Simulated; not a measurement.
# EuScSe2, PBE with spin-orbit coupling: a self-consistent calculation at fixed positions

Program: an electronic-structure code (development build), plane waves with its own PAW datasets. The cell is a known structure type with other elements put in, at an estimated volume. It was generated, and needn't be a real material.

## Input

Lengths are in Å, energies in eV and positions fractional. Keys for the starting density, mixing and convergence are left out.

```yaml
crystal:
  lattice:
    - [2.051192, 3.552769, 0.0]
    - [-2.051192, 3.552769, 0.0]
    - [0.0, -2.368509, 7.225488]
  atoms:
    - { symbol: Eu, position: [0.0, 0.0, 0.0], spin: 7, spin_axis: [0.0, -0.31149, 0.95025] }
    - { symbol: Sc, position: [0.5, 0.5, 0.5] }
    - { symbol: Se, position: [0.23958, 0.23958, 0.71874] }
    - { symbol: Se, position: [0.76042, 0.76042, 0.28126] }
kpoints:
  mp_grid: { grid: [5, 5, 3], shift: [0.5, 0.5, 0.0] }
magnetization:
  noncollinear: true
  spin_orbit: true
scf:
  occupations: { method: fermi_dirac }
hamiltonian:
  pseudopotentials: { kind: paw_fr }
  xc: pbe
basis:
  ecutwfc: 420
```

## Result

- Free energy: -21857.1599 eV per cell, -5464.2900 eV per atom (its zero depends on the PAW datasets)
- Energy extrapolated to zero smearing: -21857.1138 eV per cell
- Valence electrons: 60
- k-points at the start of the run: 24
- Spin: spinor wavefunctions
- Total spin moment of the cell: about (0.0, -6.9, 1.1) μB

Electrons near each atom are the smooth valence density's integral over a sphere (radii in Å: Eu 1.40, Sc 1.40, Se 1.40). The spheres may overlap, only waves up to 11 Å⁻¹ are summed, and the values aren't ionic charges. The spin moments are the program's own, under a smooth weight round each atom that overlaps its neighbours', so an atom can show some of a neighbour's spin and they needn't add up to the total.

| Atom | Electrons | Spin moment (x, y, z), μB |
|---|---|---|
| Eu 1 | 14.81 | 0.00, -6.33, 1.01 |
| Sc 2 | 9.35 | 0.00, 0.01, 0.00 |
| Se 3 | 15.07 | 0.00, 0.01, 0.00 |
| Se 4 | 15.07 | 0.00, 0.01, 0.00 |

Long-wave Fourier components of the smooth valence density, as its integral over the cell times exp(-iG·r), in electrons:

| h k l | d, Å | Re | Im |
|---|---|---|---|
| 0 0 1 | 7.226 | -0.49 | 0.00 |
| 0 0 2 | 3.613 | -4.08 | 0.00 |
| 0 1 0 | 3.506 | 5.49 | 0.00 |
| 1 0 0 | 3.506 | 5.49 | 0.00 |
| 1 1 -1 | 3.506 | 5.48 | 0.00 |
| 1 1 0 | 3.376 | -5.69 | 0.00 |
| 0 1 -1 | 3.376 | -5.68 | 0.00 |
| 1 0 -1 | 3.376 | -5.68 | 0.00 |
| 0 1 1 | 2.971 | 36.8 | 0.00 |
| 1 0 1 | 2.971 | 36.8 | 0.00 |
| 1 1 -2 | 2.971 | 36.8 | 0.00 |
| 1 1 1 | 2.748 | 9.76 | 0.00 |
| 0 1 -2 | 2.748 | 9.76 | 0.00 |
| 1 0 -2 | 2.748 | 9.76 | 0.00 |

This state isn't known to be the ground state.
